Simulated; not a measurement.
# Nb4Se8Ga, PBE: a self-consistent calculation at fixed positions

Program: an electronic-structure code (development build), plane waves with its own PAW datasets. The cell is disordered. It was generated, and needn't be a real material.

## Input

Lengths are in Å, energies in eV and positions fractional. Keys for the starting density, mixing and convergence are left out.

```yaml
crystal:
  lattice:
    - [5.633361, -0.242672, 0.861541]
    - [-2.174999, 8.658873, -0.355868]
    - [0.120498, 1.335227, 6.047927]
  atoms:
    - { symbol: Nb, position: [0.033407, 0.791098, 0.996541] }
    - { symbol: Nb, position: [0.258138, 0.264946, 0.980915] }
    - { symbol: Nb, position: [0.562445, 0.787401, 0.777227] }
    - { symbol: Nb, position: [0.511481, 0.697307, 0.310683] }
    - { symbol: Se, position: [0.414646, 0.997047, 0.26579] }
    - { symbol: Se, position: [0.287279, 0.073971, 0.646867] }
    - { symbol: Se, position: [0.82277, 0.130682, 0.695844] }
    - { symbol: Se, position: [0.041691, 0.758782, 0.529717] }
    - { symbol: Se, position: [0.371659, 0.35314, 0.393061] }
    - { symbol: Se, position: [0.014561, 0.486301, 0.369304] }
    - { symbol: Se, position: [0.920326, 0.992367, 0.309572] }
    - { symbol: Se, position: [0.76802, 0.269409, 0.184227] }
    - { symbol: Ga, position: [0.652513, 0.501366, 0.664095] }
kpoints:
  mp_grid: { grid: [4, 2, 3], shift: [0.5, 0.5, 0.5] }
magnetization:
  spin_polarized: false
scf:
  occupations: { method: fermi_dirac }
  lower_state_search: "off"
hamiltonian:
  pseudopotentials: { kind: paw }
  xc: pbe
basis:
  ecutwfc: 420
```

## Result

- Free energy: -65737.4298 eV per cell, -5056.7254 eV per atom (its zero depends on the PAW datasets)
- Energy extrapolated to zero smearing: -65737.2168 eV per cell
- Valence electrons: 193
- k-points at the start of the run: 12
- Spin: not polarised

Electrons near each atom are the smooth valence density's integral over a sphere (radii in Å: Nb 1.40, Se 1.40, Ga 1.40). The spheres may overlap, only waves up to 11 Å⁻¹ are summed, and the values aren't ionic charges.

| Atom | Electrons |
|---|---|
| Nb 1 | 10.95 |
| Nb 2 | 10.93 |
| Nb 3 | 10.98 |
| Nb 4 | 11.03 |
| Se 5 | 15.02 |
| Se 6 | 15.00 |
| Se 7 | 14.79 |
| Se 8 | 15.05 |
| Se 9 | 15.03 |
| Se 10 | 15.00 |
| Se 11 | 14.97 |
| Se 12 | 14.92 |
| Ga 13 | 12.03 |

Long-wave Fourier components of the smooth valence density, as its integral over the cell times exp(-iG·r), in electrons:

| h k l | d, Å | Re | Im |
|---|---|---|---|
| 0 1 0 | 8.342 | 17.3 | -7.68 |
| 0 0 1 | 5.964 | -35.8 | -20.2 |
| 0 1 1 | 5.461 | -0.79 | 0.03 |
| 1 -1 0 | 5.341 | 5.03 | -13.5 |
| 1 0 0 | 5.333 | 5.57 | -0.85 |
| 1 0 1 | 4.489 | -8.30 | -0.72 |
| 0 1 -1 | 4.409 | 13.1 | -8.88 |
| 0 2 0 | 4.171 | -4.88 | 2.06 |
| 1 -1 1 | 4.136 | 4.74 | 23.5 |
| 1 -2 0 | 3.963 | -8.48 | 0.11 |
| 1 1 0 | 3.953 | 4.10 | 0.45 |
| 0 2 1 | 3.844 | -3.99 | -3.27 |
| 1 -1 -1 | 3.838 | -9.11 | -6.58 |
| 1 1 1 | 3.792 | 12.4 | -1.90 |

This state isn't known to be the ground state.
